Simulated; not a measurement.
# NaScO2Fe6H2, PBE: a self-consistent calculation at fixed positions

Program: an electronic-structure code (development build), plane waves with its own PAW datasets. The cell is a stack of two films. It was generated, and needn't be a real material.

## Input

Lengths are in Å, energies in eV and positions fractional. Keys for the starting density, mixing and convergence are left out.

```yaml
crystal:
  lattice:
    - [3.885596, -0.004653, -0.009195]
    - [-1.946828, 3.361754, 0.007524]
    - [-0.023809, 0.00875, 9.927781]
  atoms:
    - { symbol: Na, position: [0.736566, 0.107614, 0.291208] }
    - { symbol: Sc, position: [0.39994, 0.455506, 0.12343] }
    - { symbol: O, position: [0.755158, 0.124614, 0.039131] }
    - { symbol: O, position: [0.07134, 0.795272, 0.19322] }
    - { symbol: Fe, position: [0.103359, 0.029696, 0.464775] }
    - { symbol: Fe, position: [0.451815, 0.686993, 0.471773] }
    - { symbol: Fe, position: [0.793386, 0.377417, 0.470746] }
    - { symbol: Fe, position: [0.37926, 0.346955, 0.774072] }
    - { symbol: Fe, position: [0.767623, 0.040255, 0.773488] }
    - { symbol: Fe, position: [0.108166, 0.703374, 0.773527] }
    - { symbol: H, position: [0.13177, 0.35199, 0.616995] }
    - { symbol: H, position: [0.441551, 0.03728, 0.922022] }
kpoints:
  mp_grid: { grid: [5, 5, 2], shift: [0.0, 0.0, 0.0] }
magnetization:
  spin_polarized: false
scf:
  occupations: { method: fermi_dirac, width: 0.0176 }
  lower_state_search: "off"
hamiltonian:
  pseudopotentials: { kind: paw }
  xc: pbe
basis:
  ecutwfc: 420
```

## Result

- Free energy: -31661.3534 eV per cell, -2638.4461 eV per atom (its zero depends on the PAW datasets)
- Energy extrapolated to zero smearing: -31661.3429 eV per cell
- Valence electrons: 130
- k-points at the start of the run: 26
- Spin: not polarised

Electrons near each atom are the smooth valence density's integral over a sphere (radii in Å: Na 1.40, Sc 1.40, O 0.95, Fe 1.40, H 0.66). The spheres may overlap, only waves up to 11 Å⁻¹ are summed, and the values aren't ionic charges.

| Atom | Electrons |
|---|---|
| Na 1 | 9.26 |
| Sc 2 | 9.34 |
| O 3 | 5.54 |
| O 4 | 5.57 |
| Fe 5 | 16.52 |
| Fe 6 | 16.56 |
| Fe 7 | 16.62 |
| Fe 8 | 16.66 |
| Fe 9 | 16.49 |
| Fe 10 | 16.49 |
| H 11 | 0.64 |
| H 12 | 0.56 |

Long-wave Fourier components of the smooth valence density, as its integral over the cell times exp(-iG·r), in electrons:

| h k l | d, Å | Re | Im |
|---|---|---|---|
| 0 0 1 | 9.928 | -25.6 | 15.5 |
| 0 0 2 | 4.964 | -6.64 | 17.2 |
| 1 -1 0 | 3.367 | -1.23 | 9.66 |
| 1 0 0 | 3.360 | 1.64 | 1.70 |
| 0 1 0 | 3.359 | 3.72 | -6.51 |
| 0 0 3 | 3.309 | -45.8 | -52.4 |
| 1 -1 -1 | 3.193 | 0.60 | -0.07 |
| 1 0 -1 | 3.186 | -11.0 | -3.38 |
| 0 1 1 | 3.184 | 0.06 | -3.93 |
| 1 -1 1 | 3.184 | 0.16 | 2.06 |
| 0 1 -1 | 3.180 | 0.60 | -0.54 |
| 1 0 1 | 3.180 | 3.52 | -0.38 |
| 1 -1 -2 | 2.793 | 3.77 | 5.22 |
| 1 0 -2 | 2.787 | 1.27 | 0.98 |

This state isn't known to be the ground state.
